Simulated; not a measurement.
# Cu4Sc4O8, PBE +U: a self-consistent calculation at fixed positions

Program: an electronic-structure code (development build), plane waves with its own PAW datasets. The cell is a known structure type with other elements put in, at an estimated volume. It was generated, and needn't be a real material.

## Input

Lengths are in Å, energies in eV and positions fractional. Keys for the starting density, mixing and convergence are left out.

```yaml
crystal:
  lattice:
    - [0.0, 5.35157125, 0.0]
    - [3.08973253, 0.0, 0.0]
    - [0.0, 0.0, 11.77849357]
  atoms:
    - { symbol: Cu, position: [0.33335, 0.99995, 0.25] }
    - { symbol: Cu, position: [0.83335, 0.49995, 0.25] }
    - { symbol: Cu, position: [0.16665, 0.49995, 0.75] }
    - { symbol: Cu, position: [0.66665, 0.99995, 0.75] }
    - { symbol: Sc, position: [0.0, 0.0, 0.0] }
    - { symbol: Sc, position: [0.5, 0.5, 0.0] }
    - { symbol: Sc, position: [0.0, 0.0, 0.5] }
    - { symbol: Sc, position: [0.5, 0.5, 0.5] }
    - { symbol: O, position: [0.33335, 0.99995, 0.0808] }
    - { symbol: O, position: [0.83335, 0.49995, 0.0808] }
    - { symbol: O, position: [0.16665, 0.49995, 0.5808] }
    - { symbol: O, position: [0.66665, 0.99995, 0.5808] }
    - { symbol: O, position: [0.33335, 0.99995, 0.4192] }
    - { symbol: O, position: [0.83335, 0.49995, 0.4192] }
    - { symbol: O, position: [0.1667, 0.5, 0.9192] }
    - { symbol: O, position: [0.6667, 0.0, 0.9192] }
kpoints:
  mp_grid: { grid: [4, 6, 2], shift: [0.0, 0.0, 0.0] }
magnetization:
  spin_polarized: false
scf:
  occupations: { method: fermi_dirac }
hamiltonian:
  pseudopotentials: { kind: paw }
  xc: pbe
  hubbard:
    projectors: all-electron-ortho-atomic
    sites:
      - { species: Cu, l: d, u_eff: 5.93 }
      - { species: O, l: p, u_eff: 1.9 }
basis:
  ecutwfc: 420
```

## Result

- Free energy: -39590.3225 eV per cell, -2474.3952 eV per atom (its zero depends on the PAW datasets)
- Energy extrapolated to zero smearing: -39590.3225 eV per cell
- Valence electrons: 168
- k-points at the start of the run: 28
- Spin: not polarised

Electrons near each atom are the smooth valence density's integral over a sphere (radii in Å: Cu 1.40, Sc 1.40, O 0.95). The spheres may overlap, only waves up to 11 Å⁻¹ are summed, and the values aren't ionic charges.

| Atom | Electrons |
|---|---|
| Cu 1 | 18.51 |
| Cu 2 | 18.51 |
| Cu 3 | 18.51 |
| Cu 4 | 18.51 |
| Sc 5 | 10.57 |
| Sc 6 | 10.57 |
| Sc 7 | 10.57 |
| Sc 8 | 10.57 |
| O 9 | 5.82 |
| O 10 | 5.82 |
| O 11 | 5.82 |
| O 12 | 5.82 |
| O 13 | 5.82 |
| O 14 | 5.82 |
| O 15 | 5.82 |
| O 16 | 5.82 |

Eigenvalues of the Hubbard occupation matrices (for one spin):

- Cu 1 3d: 0.92 1.00 1.00 1.00 1.00
- Cu 2 3d: 0.92 1.00 1.00 1.00 1.00
- Cu 3 3d: 0.92 1.00 1.00 1.00 1.00
- Cu 4 3d: 0.92 1.00 1.00 1.00 1.00
- O 9 2p: 0.81 0.86 0.86
- O 10 2p: 0.81 0.86 0.86
- O 11 2p: 0.81 0.86 0.86
- O 12 2p: 0.81 0.86 0.86
- O 13 2p: 0.81 0.86 0.86
- O 14 2p: 0.81 0.86 0.86
- O 15 2p: 0.81 0.86 0.86
- O 16 2p: 0.81 0.86 0.86

Long-wave Fourier components of the smooth valence density, as its integral over the cell times exp(-iG·r), in electrons:

| h k l | d, Å | Re | Im |
|---|---|---|---|
| 0 0 2 | 5.889 | -9.51 | 0.00 |
| 0 0 4 | 2.945 | 66.9 | 0.00 |
| 1 1 0 | 2.676 | -21.6 | -0.01 |
| 1 -1 0 | 2.676 | -21.6 | 0.01 |
| 2 0 0 | 2.676 | -21.6 | 0.00 |
| 1 1 1 | 2.609 | -60.9 | -0.01 |
| 1 1 -1 | 2.609 | 61.0 | 0.02 |
| 1 -1 1 | 2.609 | -61.0 | 0.02 |
| 1 -1 -1 | 2.609 | 61.0 | -0.02 |
| 2 0 1 | 2.609 | 61.0 | 0.00 |
| 2 0 -1 | 2.609 | -61.0 | 0.00 |
| 1 1 2 | 2.436 | 38.9 | 0.01 |
| 1 1 -2 | 2.436 | 38.9 | 0.00 |
| 1 -1 2 | 2.436 | 38.9 | -0.01 |

This state isn't known to be the ground state.
